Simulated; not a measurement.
# PbPtGd, a composed functional: a self-consistent calculation at fixed positions

Program: an electronic-structure code (development build), plane waves with its own PAW datasets. The cell is a crystal's, with a point defect. It was generated, and needn't be a real material.

## Input

Lengths are in Å, energies in eV and positions fractional. Keys for the starting density, mixing and convergence are left out.

```yaml
crystal:
  lattice:
    - [-0.000563, 3.287708, 3.360468]
    - [3.299045, 0.009556, 3.350349]
    - [3.312086, 3.290631, -0.003486]
  atoms:
    - { symbol: Pb, position: [0.991355, 0.97496, 0.955719], spin: 0.0 }
    - { symbol: Pt, position: [0.249877, 0.246498, 0.275321], spin: 0.0 }
    - { symbol: Gd, position: [0.566027, 0.472993, 0.460889], spin: 7.0 }
kpoints:
  mp_grid: { grid: [3, 3, 3], shift: [0, 0, 0] }
magnetization:
  spin_polarized: true
scf:
  occupations: { method: gaussian, width: 0.0182 }
hamiltonian:
  pseudopotentials: { kind: paw }
  xc: { exchange: pbesol, correlation: pbesol, exx: { coeff: 0.052 } }
basis:
  ecutwfc: 420
```

## Result

The hybrid ran on the mesh above. Its free energy and density were then corrected to a 5×5×5 mesh, by adding the change that a PBEsol run showed between the two meshes.

- Free energy: -33391.6591 eV per cell, -11130.5530 eV per atom (its zero depends on the PAW datasets)
- Valence electrons: 50
- k-points at the start of the run: 14
- Spin: collinear
- Total spin moment of the cell: about 7.2 μB

Electrons near each atom are the smooth valence density's integral over a sphere (radii in Å: Pb 1.40, Pt 1.40, Gd 1.40). The spheres may overlap, only waves up to 11 Å⁻¹ are summed, and the values aren't ionic charges. The spin moments are the program's own, from other spheres that don't overlap.

| Atom | Electrons | Spin moment, μB |
|---|---|---|
| Pb 1 | 12.25 | 0.01 |
| Pt 2 | 17.20 | -0.01 |
| Gd 3 | 15.85 | 6.94 |

Long-wave Fourier components of the smooth valence density, as its integral over the cell times exp(-iG·r), in electrons:

| h k l | d, Å | Re | Im |
|---|---|---|---|
| 0 0 1 | 3.836 | -5.26 | -13.5 |
| 1 0 0 | 3.831 | -2.04 | -7.62 |
| 1 1 1 | 3.830 | -2.42 | 17.4 |
| 0 1 0 | 3.816 | -2.81 | -13.7 |
| 1 1 0 | 3.357 | 7.19 | -1.29 |
| 0 1 1 | 3.306 | 6.05 | 9.63 |
| 1 0 1 | 3.284 | 7.10 | 2.64 |
| 1 0 -1 | 2.360 | 19.9 | -4.87 |
| 1 2 1 | 2.351 | 20.5 | 3.78 |
| 2 1 1 | 2.350 | 20.2 | -1.48 |
| 0 1 -1 | 2.345 | 21.5 | 0.20 |
| 1 1 2 | 2.334 | 19.5 | 3.40 |
| 1 -1 0 | 2.325 | 20.0 | -5.11 |
| 2 1 0 | 2.020 | -1.24 | 11.6 |

This state isn't known to be the ground state.
